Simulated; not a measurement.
# WN2C2S2Ga, PBE: a self-consistent calculation at fixed positions

Program: an electronic-structure code (development build), plane waves with its own PAW datasets. The cell is a crystal's, with a point defect. It was generated, and needn't be a real material.

## Input

Lengths are in Å, energies in eV and positions fractional. Keys for the starting density, mixing and convergence are left out.

```yaml
crystal:
  lattice:
    - [-0.015196, 3.812795, 0.00175]
    - [5.723147, -1.928458, -0.026228]
    - [2.045455, -0.010628, -6.424926]
  atoms:
    - { symbol: W, position: [0.974371, 0.992926, 0.009304] }
    - { symbol: "N", position: [0.855243, 0.734411, 0.829522] }
    - { symbol: "N", position: [0.1407, 0.258554, 0.170172] }
    - { symbol: C, position: [0.793669, 0.545218, 0.793839] }
    - { symbol: C, position: [0.232725, 0.47276, 0.210433] }
    - { symbol: S, position: [0.624645, 0.254449, 0.754188] }
    - { symbol: S, position: [0.354764, 0.748494, 0.27277] }
    - { symbol: Ga, position: [0.071893, 0.938532, 0.487154] }
kpoints:
  mp_grid: { grid: [5, 4, 3], shift: [0.5, 0.0, 0.0] }
magnetization:
  spin_polarized: false
scf:
  occupations: { method: fermi_dirac }
  lower_state_search: "off"
hamiltonian:
  pseudopotentials: { kind: paw }
  xc: pbe
basis:
  ecutwfc: 420
```

## Result

- Free energy: -17236.0675 eV per cell, -2154.5084 eV per atom (its zero depends on the PAW datasets)
- Energy extrapolated to zero smearing: -17236.0152 eV per cell
- Valence electrons: 57
- k-points at the start of the run: 31
- Spin: not polarised

Electrons near each atom are the smooth valence density's integral over a sphere (radii in Å: W 1.40, N 1.02, C 1.06, S 1.32, Ga 1.40). The spheres may overlap, only waves up to 11 Å⁻¹ are summed, and the values aren't ionic charges.

| Atom | Electrons |
|---|---|
| W 1 | 12.23 |
| N 2 | 5.35 |
| N 3 | 5.03 |
| C 4 | 4.67 |
| C 5 | 4.18 |
| S 6 | 5.48 |
| S 7 | 5.56 |
| Ga 8 | 11.80 |

Long-wave Fourier components of the smooth valence density, as its integral over the cell times exp(-iG·r), in electrons:

| h k l | d, Å | Re | Im |
|---|---|---|---|
| 0 0 1 | 6.416 | 5.87 | -1.64 |
| 0 1 0 | 5.438 | 14.4 | 5.02 |
| 0 1 1 | 4.971 | -1.27 | -5.87 |
| 0 1 -1 | 3.634 | -1.21 | -2.39 |
| 1 -1 0 | 3.606 | 16.1 | -6.77 |
| 1 0 0 | 3.590 | 18.8 | -3.21 |
| 1 -1 -1 | 3.291 | -7.85 | 8.45 |
| 1 0 1 | 3.277 | -12.0 | 4.75 |
| 0 1 2 | 3.232 | 13.1 | 3.95 |
| 0 0 2 | 3.208 | 3.66 | 1.63 |
| 1 -1 1 | 3.014 | 15.0 | 6.42 |
| 1 0 -1 | 3.006 | 14.2 | 6.60 |
| 0 2 1 | 2.837 | 1.71 | -6.94 |
| 0 2 0 | 2.719 | 5.69 | 5.96 |

This state isn't known to be the ground state.
